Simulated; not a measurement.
# Cu4La2, r2SCAN: a self-consistent calculation at fixed positions

Program: an electronic-structure code (development build), plane waves with its own PAW datasets. The cell is a known structure type with other elements put in, at an estimated volume. It was generated, and needn't be a real material.

## Input

Lengths are in Å, energies in eV and positions fractional. Keys for the starting density, mixing and convergence are left out.

```yaml
crystal:
  lattice:
    - [-2.247363, 3.604864, 3.803135]
    - [4.494726, 0.0, 0.0]
    - [2.247363, 3.604864, -3.803135]
  atoms:
    - { symbol: Cu, position: [0.2165, 0.1659, 0.8847] }
    - { symbol: Cu, position: [0.6153, 0.1659, 0.2835] }
    - { symbol: Cu, position: [0.7835, 0.8341, 0.1153] }
    - { symbol: Cu, position: [0.3847, 0.8341, 0.7165] }
    - { symbol: La, position: [0.7883, 0.5383, 0.7117] }
    - { symbol: La, position: [0.2117, 0.4617, 0.2883] }
kpoints:
  mp_grid: { grid: [4, 5, 4], shift: [0.5, 0.0, 0.5] }
magnetization:
  spin_polarized: false
scf:
  occupations: { method: methfessel_paxton, width: 0.0144 }
  lower_state_search: "off"
hamiltonian:
  pseudopotentials: { kind: paw }
  xc: r2scan
basis:
  ecutwfc: 500
```

## Result

- Free energy: -39055.3094 eV per cell, -6509.2182 eV per atom (its zero depends on the PAW datasets)
- Energy extrapolated to zero smearing: -39055.3093 eV per cell
- Valence electrons: 98
- k-points at the start of the run: 26
- Spin: not polarised

Electrons near each atom are the smooth valence density's integral over a sphere (radii in Å: Cu 1.40, La 1.40). The spheres may overlap, only waves up to 11 Å⁻¹ are summed, and the values aren't ionic charges.

| Atom | Electrons |
|---|---|
| Cu 1 | 18.51 |
| Cu 2 | 18.51 |
| Cu 3 | 18.51 |
| Cu 4 | 18.51 |
| La 5 | 8.23 |
| La 6 | 8.23 |

Long-wave Fourier components of the smooth valence density, as the integral over the cell of the density times exp(-iG·r), in electrons:

| h k l | d, Å | Re | Im |
|---|---|---|---|
| 0 0 1 | 5.233 | 15.1 | 0.00 |
| 1 0 0 | 5.233 | -15.1 | 0.00 |
| 0 1 0 | 3.870 | 21.4 | 0.00 |
| 1 -1 -1 | 3.870 | 21.4 | 0.00 |
| 1 0 -1 | 3.803 | -21.5 | 0.00 |
| 1 0 1 | 3.605 | 40.2 | 0.00 |
| 0 1 -1 | 2.693 | 18.0 | 0.00 |
| 1 1 0 | 2.693 | -18.0 | 0.00 |
| 1 -1 -2 | 2.693 | 18.0 | 0.00 |
| 2 -1 -1 | 2.693 | -18.0 | 0.00 |
| 0 1 2 | 2.638 | 28.2 | 0.00 |
| 1 1 1 | 2.638 | 28.2 | 0.00 |
| 1 -1 1 | 2.638 | 28.2 | 0.00 |
| 2 -1 0 | 2.638 | 28.2 | 0.00 |

This state isn't known to be the ground state.
